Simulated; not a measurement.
# Cl2N2O4H8, a composed functional: a self-consistent calculation at fixed positions

Program: an electronic-structure code (development build), plane waves with its own PAW datasets. The cell is disordered. It was generated, and needn't be a real material.

## Input

Lengths are in Å, energies in eV and positions fractional. Keys for the starting density, mixing and convergence are left out.

```yaml
crystal:
  lattice:
    - [5.629254, 0.439986, 0.302665]
    - [0.278316, 5.272211, -0.652485]
    - [-0.246857, 0.435379, 5.378946]
  atoms:
    - { symbol: Cl, position: [0.449535, 0.609201, 0.728937] }
    - { symbol: Cl, position: [0.86799, 0.69444, 0.031253] }
    - { symbol: "N", position: [0.309923, 0.853749, 0.156817] }
    - { symbol: "N", position: [0.227054, 0.313542, 0.426211] }
    - { symbol: O, position: [0.484755, 0.172459, 0.955409] }
    - { symbol: O, position: [0.046666, 0.214613, 0.056341] }
    - { symbol: O, position: [0.822123, 0.268557, 0.707968] }
    - { symbol: O, position: [0.023407, 0.937561, 0.474776] }
    - { symbol: H, position: [0.738686, 0.750936, 0.443526] }
    - { symbol: H, position: [0.796369, 0.214503, 0.322457] }
    - { symbol: H, position: [0.045771, 0.604261, 0.640375] }
    - { symbol: H, position: [0.388857, 0.029731, 0.627658] }
    - { symbol: H, position: [0.676449, 0.943343, 0.700764] }
    - { symbol: H, position: [0.132386, 0.916959, 0.823834] }
    - { symbol: H, position: [0.27189, 0.477858, 0.092418] }
    - { symbol: H, position: [0.614715, 0.989247, 0.271662] }
kpoints:
  mp_grid: { grid: [3, 4, 4], shift: [0.5, 0.5, 0.0] }
magnetization:
  spin_polarized: false
scf:
  occupations: { method: gaussian, width: 0.1159 }
  lower_state_search: "off"
hamiltonian:
  pseudopotentials: { kind: paw }
  xc: { exchange: { rpw86: 0.59, pbe: 0.41 }, correlation: pbe }
basis:
  ecutwfc: 420
```

## Result

- Free energy: -5322.6099 eV per cell, -332.6631 eV per atom (its zero depends on the PAW datasets)
- Energy extrapolated to zero smearing: -5322.5754 eV per cell
- Valence electrons: 56
- k-points at the start of the run: 24
- Spin: not polarised

Electrons near each atom are the smooth valence density's integral over a sphere (radii in Å: Cl 1.28, N 1.02, O 0.95, H 0.66). The spheres may overlap, only waves up to 11 Å⁻¹ are summed, and the values aren't ionic charges.

| Atom | Electrons |
|---|---|
| Cl 1 | 5.94 |
| Cl 2 | 5.99 |
| N 3 | 4.06 |
| N 4 | 4.07 |
| O 5 | 5.18 |
| O 6 | 5.15 |
| O 7 | 5.15 |
| O 8 | 5.19 |
| H 9 | 0.41 |
| H 10 | 0.36 |
| H 11 | 0.37 |
| H 12 | 0.38 |
| H 13 | 0.38 |
| H 14 | 0.35 |
| H 15 | 0.36 |
| H 16 | 0.40 |

Long-wave Fourier components of the smooth valence density, as its integral over the cell times exp(-iG·r), in electrons:

| h k l | d, Å | Re | Im |
|---|---|---|---|
| 1 0 0 | 5.611 | 4.88 | -3.22 |
| 0 0 1 | 5.396 | 5.35 | 3.30 |
| 0 1 0 | 5.274 | 4.61 | -4.31 |
| 1 1 0 | 4.104 | 2.81 | -3.01 |
| 1 0 1 | 3.928 | -9.30 | -3.73 |
| 0 1 -1 | 3.863 | -2.83 | 3.50 |
| 1 0 -1 | 3.851 | 2.94 | 6.26 |
| 0 1 1 | 3.686 | 2.21 | -5.86 |
| 1 -1 0 | 3.626 | 2.90 | 0.26 |
| 1 1 -1 | 3.301 | -6.74 | -7.90 |
| 1 1 1 | 3.232 | -6.93 | 4.55 |
| 1 -1 1 | 3.074 | -6.09 | -6.66 |
| 1 -1 -1 | 2.949 | -2.98 | -0.62 |
| 2 0 0 | 2.805 | 4.98 | 5.91 |

This state isn't known to be the ground state.
